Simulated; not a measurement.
# Ca2CoO3, HSE06: a self-consistent calculation at fixed positions

Program: an electronic-structure code (development build), plane waves with its own PAW datasets. The cell is a known structure type with other elements put in, at an estimated volume. It was generated, and needn't be a real material.

## Input

Lengths are in Å, energies in eV and positions fractional. Keys for the starting density, mixing and convergence are left out.

```yaml
crystal:
  lattice:
    - [0.0, 0.0, 3.258586]
    - [0.0, -3.77852, 0.0]
    - [6.118723, 1.88926, -1.629293]
  atoms:
    - { symbol: Ca, position: [0.65, 0.15, 0.3] }
    - { symbol: Ca, position: [0.35, 0.85, 0.7] }
    - { symbol: Co, position: [0.0, 0.5, 0.0], spin: 3.0 }
    - { symbol: O, position: [0.84, 0.34, 0.68] }
    - { symbol: O, position: [0.16, 0.66, 0.32] }
    - { symbol: O, position: [0.0, 0.0, 0.0] }
kpoints:
  mp_grid: { grid: [6, 5, 3], shift: [0, 0, 0] }
magnetization:
  spin_polarized: true
scf:
  occupations: { method: fermi_dirac, width: 0.0519 }
hamiltonian:
  pseudopotentials: { kind: paw }
  xc: hse06
basis:
  ecutwfc: 420
```

## Result

- Free energy: -10467.8668 eV per cell, -1744.6445 eV per atom (its zero depends on the PAW datasets)
- Energy extrapolated to zero smearing: -10467.8668 eV per cell
- Valence electrons: 55
- k-points at the start of the run: 46
- Spin: collinear
- Total spin moment of the cell: about 3.0 μB

Electrons near each atom are the smooth valence density's integral over a sphere (radii in Å: Ca 1.40, Co 1.39, O 0.95). The spheres may overlap, only waves up to 11 Å⁻¹ are summed, and the values aren't ionic charges. The spin moments are the program's own, from other spheres that don't overlap.

| Atom | Electrons | Spin moment, μB |
|---|---|---|
| Ca 1 | 8.59 | 0.00 |
| Ca 2 | 8.59 | 0.00 |
| Co 3 | 17.15 | 2.49 |
| O 4 | 5.73 | 0.09 |
| O 5 | 5.73 | 0.09 |
| O 6 | 5.81 | 0.14 |

Long-wave Fourier components of the smooth valence density, as its integral over the cell times exp(-iG·r), in electrons:

| h k l | d, Å | Re | Im |
|---|---|---|---|
| 0 0 1 | 6.119 | 11.1 | 0.00 |
| 0 1 0 | 3.610 | -6.23 | 0.00 |
| 0 1 -1 | 3.610 | -6.26 | 0.00 |
| 1 0 0 | 3.149 | 15.6 | 0.00 |
| 1 0 -1 | 3.149 | 15.6 | 0.00 |
| 0 0 2 | 3.059 | 1.95 | 0.00 |
| 0 1 1 | 2.772 | -8.94 | 0.00 |
| 0 1 -2 | 2.772 | -9.05 | 0.00 |
| 1 0 1 | 2.546 | 16.6 | 0.00 |
| 1 0 -2 | 2.546 | 16.6 | 0.00 |
| 1 1 -1 | 2.468 | -24.5 | 0.00 |
| 1 -1 0 | 2.468 | -24.5 | 0.00 |
| 1 1 0 | 2.289 | -1.20 | 0.00 |
| 1 1 -2 | 2.289 | -1.20 | 0.00 |

This state isn't known to be the ground state. A hybrid can settle in a wrong state on a partly filled d or f shell, so these values are doubtful.
